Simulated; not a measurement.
# Bi4Se3O4, PBE: a self-consistent calculation at fixed positions

Program: an electronic-structure code (development build), plane waves with its own PAW datasets. The cell is a known structure type with other elements put in, at an estimated volume. It was generated, and needn't be a real material.

## Input

Lengths are in Å, energies in eV and positions fractional. Keys for the starting density, mixing and convergence are left out.

```yaml
crystal:
  lattice:
    - [-8.483059, 0.0, 0.0]
    - [0.0, -4.03363, 0.0]
    - [0.0, 2.016815, 6.460813]
  atoms:
    - { symbol: Bi, position: [0.0, 0.0, 0.0] }
    - { symbol: Bi, position: [0.5, 0.01879, 0.03758] }
    - { symbol: Bi, position: [0.76387, 0.68561, 0.37122] }
    - { symbol: Bi, position: [0.23613, 0.68561, 0.37122] }
    - { symbol: Se, position: [0.64453, 0.35772, 0.71544] }
    - { symbol: Se, position: [0.35547, 0.35772, 0.71544] }
    - { symbol: Se, position: [0.0, 0.31172, 0.62344] }
    - { symbol: O, position: [0.7554, 0.0877, 0.1754] }
    - { symbol: O, position: [0.2446, 0.0877, 0.1754] }
    - { symbol: O, position: [0.0, 0.5861, 0.1722] }
    - { symbol: O, position: [0.5, 0.6179, 0.2358] }
kpoints:
  mp_grid: { grid: [2, 5, 3], shift: [0.5, 0.0, 0.0] }
magnetization:
  spin_polarized: false
scf:
  occupations: { method: fermi_dirac, width: 0.0577 }
  lower_state_search: "off"
hamiltonian:
  pseudopotentials: { kind: paw }
  xc: pbe
basis:
  ecutwfc: 420
```

## Result

- Free energy: -68262.4594 eV per cell, -6205.6781 eV per atom (its zero depends on the PAW datasets)
- Energy extrapolated to zero smearing: -68262.4592 eV per cell
- Valence electrons: 132
- k-points at the start of the run: 8
- Spin: not polarised

Electrons near each atom are the smooth valence density's integral over a sphere (radii in Å: Bi 1.40, Se 1.40, O 0.95). The spheres may overlap, only waves up to 11 Å⁻¹ are summed, and the values aren't ionic charges.

| Atom | Electrons |
|---|---|
| Bi 1 | 12.61 |
| Bi 2 | 12.62 |
| Bi 3 | 12.57 |
| Bi 4 | 12.57 |
| Se 5 | 14.98 |
| Se 6 | 14.98 |
| Se 7 | 14.93 |
| O 8 | 5.62 |
| O 9 | 5.62 |
| O 10 | 5.64 |
| O 11 | 5.59 |

Long-wave Fourier components of the smooth valence density, as the integral over the cell of the density times exp(-iG·r), in electrons:

| h k l | d, Å | Re | Im |
|---|---|---|---|
| 1 0 0 | 8.483 | -0.72 | 0.00 |
| 0 0 1 | 6.461 | -1.00 | -3.24 |
| 1 0 1 | 5.140 | -5.09 | -5.38 |
| 1 0 -1 | 5.140 | -5.09 | 5.38 |
| 2 0 0 | 4.242 | 7.04 | 0.00 |
| 0 1 0 | 3.850 | -8.04 | -13.5 |
| 0 1 -1 | 3.850 | -8.04 | 13.5 |
| 2 0 1 | 3.546 | 21.4 | 13.1 |
| 2 0 -1 | 3.546 | 21.4 | -13.1 |
| 1 1 0 | 3.506 | 3.77 | 1.89 |
| 1 1 -1 | 3.506 | 3.77 | -1.89 |
| 1 -1 0 | 3.506 | 3.77 | -1.89 |
| 1 -1 1 | 3.506 | 3.77 | 1.89 |
| 0 0 2 | 3.230 | -17.9 | -20.2 |

This state isn't known to be the ground state.
